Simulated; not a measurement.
# O2LiCr, PBE: a self-consistent calculation at fixed positions

Program: an electronic-structure code (development build), plane waves with its own PAW datasets. The cell is strained, with displaced atoms. It was generated, and needn't be a real material.

## Input

Lengths are in Å, energies in eV and positions fractional. Keys for the starting density, mixing and convergence are left out.

```yaml
crystal:
  lattice:
    - [2.984508, 0.055862, 0.000433]
    - [-1.443876, 2.536127, 0.022942]
    - [-0.031533, -1.665028, 4.770769]
  atoms:
    - { symbol: O, position: [0.238699, 0.469224, 0.717112] }
    - { symbol: O, position: [0.775246, 0.599601, 0.268007] }
    - { symbol: Li, position: [0.951669, 0.928747, 0.99343] }
    - { symbol: Cr, position: [0.486769, 0.019007, 0.52653] }
kpoints:
  mp_grid: { grid: [7, 7, 4], shift: [0.0, 0.5, 0.0] }
magnetization:
  spin_polarized: false
scf:
  occupations: { method: fermi_dirac }
  lower_state_search: "off"
hamiltonian:
  pseudopotentials: { kind: paw }
  xc: pbe
basis:
  ecutwfc: 420
```

## Result

- Free energy: -4718.9649 eV per cell, -1179.7412 eV per atom (its zero depends on the PAW datasets)
- Energy extrapolated to zero smearing: -4718.8899 eV per cell
- Valence electrons: 29
- k-points at the start of the run: 99
- Spin: not polarised

Electrons near each atom are the smooth valence density's integral over a sphere (radii in Å: O 0.95, Li 1.40, Cr 1.40). The spheres may overlap, only waves up to 11 Å⁻¹ are summed, and the values aren't ionic charges.

| Atom | Electrons |
|---|---|
| O 1 | 5.77 |
| O 2 | 5.66 |
| Li 3 | 3.44 |
| Cr 4 | 14.14 |

Long-wave Fourier components of the smooth valence density, as the integral over the cell of the density times exp(-iG·r), in electrons:

| h k l | d, Å | Re | Im |
|---|---|---|---|
| 0 0 1 | 4.786 | -10.8 | 1.88 |
| 1 0 0 | 2.583 | -5.80 | -0.20 |
| 0 1 -1 | 2.515 | -8.54 | 0.80 |
| 1 -1 0 | 2.502 | -4.10 | -1.51 |
| 1 0 -1 | 2.455 | 1.79 | 3.17 |
| 0 1 0 | 2.427 | 2.63 | 1.29 |
| 0 0 2 | 2.393 | 1.99 | -3.13 |
| 1 -1 1 | 2.385 | 2.31 | -1.52 |
| 1 0 1 | 2.126 | 14.8 | -0.05 |
| 1 -1 -1 | 2.081 | 13.6 | 2.92 |
| 0 1 -2 | 2.068 | 14.1 | 0.10 |
| 0 1 1 | 1.929 | -1.78 | 1.95 |
| 1 0 -2 | 1.927 | -3.25 | -2.40 |
| 1 -1 2 | 1.893 | -4.62 | 0.73 |

This state isn't known to be the ground state. Spin polarisation was switched off, and a magnetic state may lie much lower.
